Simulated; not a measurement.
# Si2Ti2Ca, PBE: a self-consistent calculation at fixed positions

Program: an electronic-structure code (development build), plane waves with its own PAW datasets. The cell is a known structure type with other elements put in, at an estimated volume. It was generated, and needn't be a real material.

## Input

Lengths are in Å, energies in eV and positions fractional. Keys for the starting density, mixing and convergence are left out.

```yaml
crystal:
  lattice:
    - [0.0, 4.145276, 0.0]
    - [4.145276, 0.0, 0.0]
    - [2.072638, 2.072638, -5.407746]
  atoms:
    - { symbol: Si, position: [0.381, 0.381, 0.238] }
    - { symbol: Si, position: [0.619, 0.619, 0.762] }
    - { symbol: Ti, position: [0.75, 0.25, 0.5] }
    - { symbol: Ti, position: [0.25, 0.75, 0.5] }
    - { symbol: Ca, position: [0.0, 0.0, 0.0] }
kpoints:
  mp_grid: { grid: [5, 5, 4], shift: [0.0, 0.0, 0.5] }
magnetization:
  spin_polarized: false
scf:
  occupations: { method: fermi_dirac }
  lower_state_search: "off"
hamiltonian:
  pseudopotentials: { kind: paw }
  xc: pbe
basis:
  ecutwfc: 420
```

## Result

- Free energy: -8090.0954 eV per cell, -1618.0191 eV per atom (its zero depends on the PAW datasets)
- Energy extrapolated to zero smearing: -8090.0298 eV per cell
- Valence electrons: 42
- k-points at the start of the run: 30
- Spin: not polarised

Electrons near each atom are the smooth valence density's integral over a sphere (radii in Å: Si 1.40, Ti 1.40, Ca 1.40). The spheres may overlap, only waves up to 11 Å⁻¹ are summed, and the values aren't ionic charges.

| Atom | Electrons |
|---|---|
| Si 1 | 3.61 |
| Si 2 | 3.61 |
| Ti 3 | 11.07 |
| Ti 4 | 11.07 |
| Ca 5 | 8.49 |

Long-wave Fourier components of the smooth valence density, as its integral over the cell times exp(-iG·r), in electrons:

| h k l | d, Å | Re | Im |
|---|---|---|---|
| 0 0 1 | 5.408 | -11.8 | 0.00 |
| 0 1 0 | 3.871 | 3.97 | 0.00 |
| 0 1 1 | 3.871 | 3.97 | 0.00 |
| 1 0 0 | 3.871 | 3.97 | 0.00 |
| 1 0 1 | 3.871 | 3.97 | 0.00 |
| 1 1 1 | 2.931 | -6.65 | 0.00 |
| 1 -1 0 | 2.931 | -6.65 | 0.00 |
| 0 1 2 | 2.720 | 6.24 | 0.00 |
| 0 1 -1 | 2.720 | 6.24 | 0.00 |
| 1 0 2 | 2.720 | 6.24 | 0.00 |
| 1 0 -1 | 2.720 | 6.24 | 0.00 |
| 0 0 2 | 2.704 | 16.8 | 0.00 |
| 1 1 0 | 2.577 | 17.6 | 0.00 |
| 1 -1 1 | 2.577 | 17.6 | 0.00 |

This state isn't known to be the ground state.
